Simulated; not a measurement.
# Sn2Sb3ZnFe, a composed functional: a self-consistent calculation at fixed positions

Program: an electronic-structure code (development build), plane waves with its own PAW datasets. The cell is a stack of two films. It was generated, and needn't be a real material.

## Input

Lengths are in Å, energies in eV and positions fractional. Keys for the starting density, mixing and convergence are left out.

```yaml
crystal:
  lattice:
    - [4.236966, -0.002771, 0.001303]
    - [2.116083, 3.676735, 0.000499]
    - [0.003456, -0.000467, 11.270783]
  atoms:
    - { symbol: Sn, position: [0.028091, 0.316025, 0.270958] }
    - { symbol: Sn, position: [0.361341, 0.651518, 0.61589] }
    - { symbol: Sb, position: [0.369992, 0.644316, 0.087022] }
    - { symbol: Sb, position: [0.685986, 0.003569, 0.448841] }
    - { symbol: Zn, position: [0.429421, 0.463579, 0.785827] }
    - { symbol: Fe, position: [0.082207, 0.116894, 0.921528] }
    - { symbol: Sb, position: [0.759447, 0.810989, 0.847163] }
kpoints:
  mp_grid: { grid: [5, 5, 2], shift: [0.5, 0.5, 0.5] }
magnetization:
  spin_polarized: false
scf:
  occupations: { method: fermi_dirac }
  lower_state_search: "off"
hamiltonian:
  pseudopotentials: { kind: paw }
  xc: { exchange: r2scan, correlation: pbe }
basis:
  ecutwfc: 500
```

## Result

- Free energy: -39377.6875 eV per cell, -5625.3839 eV per atom (its zero depends on the PAW datasets)
- Energy extrapolated to zero smearing: -39377.6065 eV per cell
- Valence electrons: 101
- k-points at the start of the run: 25
- Spin: not polarised

Electrons near each atom are the smooth valence density's integral over a sphere (radii in Å: Sn 1.40, Sb 1.40, Zn 1.40, Fe 1.40). The spheres may overlap, only waves up to 11 Å⁻¹ are summed, and the values aren't ionic charges.

| Atom | Electrons |
|---|---|
| Sn 1 | 12.02 |
| Sn 2 | 12.47 |
| Sb 3 | 13.00 |
| Sb 4 | 13.02 |
| Zn 5 | 12.09 |
| Fe 6 | 15.68 |
| Sb 7 | 13.40 |

Long-wave Fourier components of the smooth valence density, as its integral over the cell times exp(-iG·r), in electrons:

| h k l | d, Å | Re | Im |
|---|---|---|---|
| 0 0 1 | 11.271 | 11.5 | 14.1 |
| 0 0 2 | 5.635 | 0.06 | 16.2 |
| 0 0 3 | 3.757 | -12.3 | 5.73 |
| 0 1 0 | 3.678 | -1.07 | 5.90 |
| 1 0 0 | 3.674 | -4.65 | -6.92 |
| 1 1 0 | 3.669 | 12.6 | -1.77 |
| 0 1 -1 | 3.497 | 8.95 | 1.02 |
| 0 1 1 | 3.497 | -12.7 | -1.11 |
| 1 0 1 | 3.493 | 9.92 | -20.5 |
| 1 0 -1 | 3.492 | 8.36 | 0.45 |
| 1 1 1 | 3.490 | -2.29 | -6.06 |
| 1 1 -1 | 3.489 | 13.7 | -23.2 |
| 0 1 -2 | 3.080 | 4.05 | -15.4 |
| 0 1 2 | 3.080 | 33.1 | 26.9 |

This state isn't known to be the ground state.
